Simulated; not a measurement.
# CsHgBr3, HSE06: a self-consistent calculation at fixed positions

Program: an electronic-structure code (development build), plane waves with its own PAW datasets. The cell matches entry 1010118 of the Crystallography Open Database, at 0.995 times its volume per atom.

## Input

Lengths are in Å, energies in eV and positions fractional. Keys for the starting density, mixing and convergence are left out.

```yaml
crystal:
  lattice:
    - [5.759622, 0.0, 0.0]
    - [0.0, 5.759622, 0.0]
    - [0.0, 0.0, 5.759622]
  atoms:
    - { symbol: Cs, position: [0.0, 0.0, 0.0] }
    - { symbol: Hg, position: [0.5, 0.5, 0.5] }
    - { symbol: Br, position: [0.0, 0.5, 0.5] }
    - { symbol: Br, position: [0.5, 0.0, 0.5] }
    - { symbol: Br, position: [0.5, 0.5, 0.0] }
kpoints:
  mp_grid: { grid: [2, 2, 2], shift: [0, 0, 0] }
magnetization:
  spin_polarized: false
scf:
  occupations: { method: fermi_dirac, width: 0.0689 }
hamiltonian:
  pseudopotentials: { kind: paw }
  xc: hse06
basis:
  ecutwfc: 420
```

## Result

The hybrid ran on the mesh above. Its free energy and density were then corrected to a 3×3×3 mesh, by adding the change that a PBE run showed between the two meshes.

- Free energy: -27852.6443 eV per cell, -5570.5289 eV per atom (its zero depends on the PAW datasets)
- Valence electrons: 50
- k-points at the start of the run: 4
- Spin: not polarised

Electrons near each atom are the smooth valence density's integral over a sphere (radii in Å: Cs 1.40, Hg 1.40, Br 1.40). The spheres may overlap, only waves up to 11 Å⁻¹ are summed, and the values aren't ionic charges.

| Atom | Electrons |
|---|---|
| Cs 1 | 6.67 |
| Hg 2 | 18.35 |
| Br 3 | 6.04 |
| Br 4 | 6.04 |
| Br 5 | 6.04 |

Long-wave Fourier components of the smooth valence density, as its integral over the cell times exp(-iG·r), in electrons:

| h k l | d, Å | Re | Im |
|---|---|---|---|
| 0 0 1 | 5.760 | -16.4 | 0.00 |
| 0 1 0 | 5.760 | -16.4 | 0.00 |
| 1 0 0 | 5.760 | -16.4 | 0.00 |
| 0 1 1 | 4.073 | 15.4 | 0.00 |
| 0 1 -1 | 4.073 | 15.4 | 0.00 |
| 1 0 1 | 4.073 | 15.4 | 0.00 |
| 1 0 -1 | 4.073 | 15.4 | 0.00 |
| 1 1 0 | 4.073 | 15.4 | 0.00 |
| 1 -1 0 | 4.073 | 15.4 | 0.00 |
| 1 1 1 | 3.325 | 0.36 | 0.00 |
| 1 1 -1 | 3.325 | 0.36 | 0.00 |
| 1 -1 1 | 3.325 | 0.36 | 0.00 |
| 1 -1 -1 | 3.325 | 0.36 | 0.00 |
| 0 0 2 | 2.880 | 22.7 | 0.00 |

This state isn't known to be the ground state.
